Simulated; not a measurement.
# Ru3LuB2, PBEsol: a self-consistent calculation at fixed positions

Program: an electronic-structure code (development build), plane waves with its own PAW datasets. The cell is strained, with displaced atoms. It was generated, and needn't be a real material.

## Input

Lengths are in Å, energies in eV and positions fractional. Keys for the starting density, mixing and convergence are left out.

```yaml
crystal:
  lattice:
    - [2.711161, 4.760037, 0.006359]
    - [-2.741077, 4.777309, -0.008179]
    - [0.008062, -0.000583, 3.037151]
  atoms:
    - { symbol: Ru, position: [0.496452, 0.504102, 0.513418] }
    - { symbol: Ru, position: [0.513324, 0.995975, 0.505943] }
    - { symbol: Ru, position: [0.994259, 0.519401, 0.488912] }
    - { symbol: Lu, position: [0.924882, 0.066605, 0.990839] }
    - { symbol: B, position: [0.350274, 0.301092, 0.032353] }
    - { symbol: B, position: [0.689425, 0.61875, 0.993923] }
kpoints:
  mp_grid: { grid: [4, 4, 6], shift: [0.5, 0.0, 0.0] }
magnetization:
  spin_polarized: false
scf:
  occupations: { method: gaussian, width: 0.0425 }
  lower_state_search: "off"
hamiltonian:
  pseudopotentials: { kind: paw }
  xc: pbesol
basis:
  ecutwfc: 420
```

## Result

- Free energy: -32368.6352 eV per cell, -5394.7725 eV per atom (its zero depends on the PAW datasets)
- Energy extrapolated to zero smearing: -32368.6338 eV per cell
- Valence electrons: 79
- k-points at the start of the run: 48
- Spin: not polarised

Electrons near each atom are the smooth valence density's integral over a sphere (radii in Å: Ru 1.40, Lu 1.40, B 1.15). The spheres may overlap, only waves up to 11 Å⁻¹ are summed, and the values aren't ionic charges.

| Atom | Electrons |
|---|---|
| Ru 1 | 15.58 |
| Ru 2 | 15.52 |
| Ru 3 | 15.53 |
| Lu 4 | 23.06 |
| B 5 | 3.16 |
| B 6 | 3.24 |

Long-wave Fourier components of the smooth valence density, as its integral over the cell times exp(-iG·r), in electrons:

| h k l | d, Å | Re | Im |
|---|---|---|---|
| 1 1 0 | 4.769 | 6.10 | 2.69 |
| 0 1 0 | 4.746 | 4.10 | -6.96 |
| 1 0 0 | 4.721 | 3.74 | 11.1 |
| 0 0 1 | 3.037 | -9.14 | 1.26 |
| 1 2 0 | 2.754 | 8.19 | -6.14 |
| 2 1 0 | 2.739 | 7.33 | 7.20 |
| 1 -1 0 | 2.726 | 3.52 | 11.7 |
| 0 1 -1 | 2.564 | 21.0 | -8.97 |
| 1 1 -1 | 2.562 | 22.4 | -2.45 |
| 1 1 1 | 2.561 | 22.9 | 1.50 |
| 1 0 1 | 2.559 | 20.3 | 5.69 |
| 0 1 1 | 2.553 | 21.2 | -6.87 |
| 1 0 -1 | 2.549 | 21.5 | 6.98 |
| 2 2 0 | 2.384 | 35.9 | -0.88 |

This state isn't known to be the ground state.
